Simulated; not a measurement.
# SH2, a composed functional: a self-consistent calculation at fixed positions

Program: an electronic-structure code (development build), plane waves with its own PAW datasets. The system is an isolated atom, molecule or cluster in a periodic box.

## Input

Lengths are in Å, energies in eV and positions fractional. Keys for the starting density, mixing and convergence are left out.

```yaml
crystal:
  lattice:
    - [11.274036, 0.0, 0.0]
    - [0.0, 11.773212, 0.0]
    - [0.0, 0.0, 11.224044]
  atoms:
    - { symbol: S, position: [0.520814748, 0.491652581, 0.451103323] }
    - { symbol: H, position: [0.449103, 0.569938642, 0.512028397] }
    - { symbol: H, position: [0.550897, 0.430061358, 0.548896677] }
kpoints:
  mp_grid: { grid: [1, 1, 1], shift: [0.0, 0.0, 0.0] }
magnetization:
  spin_polarized: false
scf:
  occupations: { method: gaussian, width: 0.1018 }
  lower_state_search: "off"
hamiltonian:
  pseudopotentials: { kind: paw }
  xc: { exchange: r2scan, correlation: pbe }
basis:
  ecutwfc: 500
```

## Result

- Free energy: -938.2215 eV per cell, -312.7405 eV per atom (its zero depends on the PAW datasets)
- Energy extrapolated to zero smearing: -938.2215 eV per cell
- Valence electrons: 8
- k-points at the start of the run: 1
- Spin: not polarised

Electrons near each atom are the smooth valence density's integral over a sphere (radii in Å: S 1.32, H 0.66). The spheres may overlap, only waves up to 11 Å⁻¹ are summed, and the values aren't ionic charges.

| Atom | Electrons |
|---|---|
| S 1 | 5.57 |
| H 2 | 0.70 |
| H 3 | 0.74 |

Long-wave Fourier components of the smooth valence density, as its integral over the cell times exp(-iG·r), in electrons:

| h k l | d, Å | Re | Im |
|---|---|---|---|
| 0 1 0 | 11.773 | -7.45 | -0.31 |
| 1 0 0 | 11.274 | -7.41 | 0.76 |
| 0 0 1 | 11.224 | -7.26 | -1.45 |
| 1 1 0 | 8.143 | 7.08 | -0.43 |
| 1 -1 0 | 8.143 | 6.73 | -1.02 |
| 0 1 1 | 8.124 | 6.73 | 1.64 |
| 0 1 -1 | 8.124 | 6.78 | -1.13 |
| 1 0 1 | 7.954 | 6.88 | 0.68 |
| 1 0 -1 | 7.954 | 6.58 | -2.02 |
| 1 1 1 | 6.591 | -6.55 | -0.85 |
| 1 1 -1 | 6.591 | -6.32 | 1.64 |
| 1 -1 1 | 6.591 | -6.27 | -0.45 |
| 1 -1 -1 | 6.591 | -5.92 | 2.22 |
| 0 2 0 | 5.887 | 5.99 | 0.52 |

This state isn't known to be the ground state.
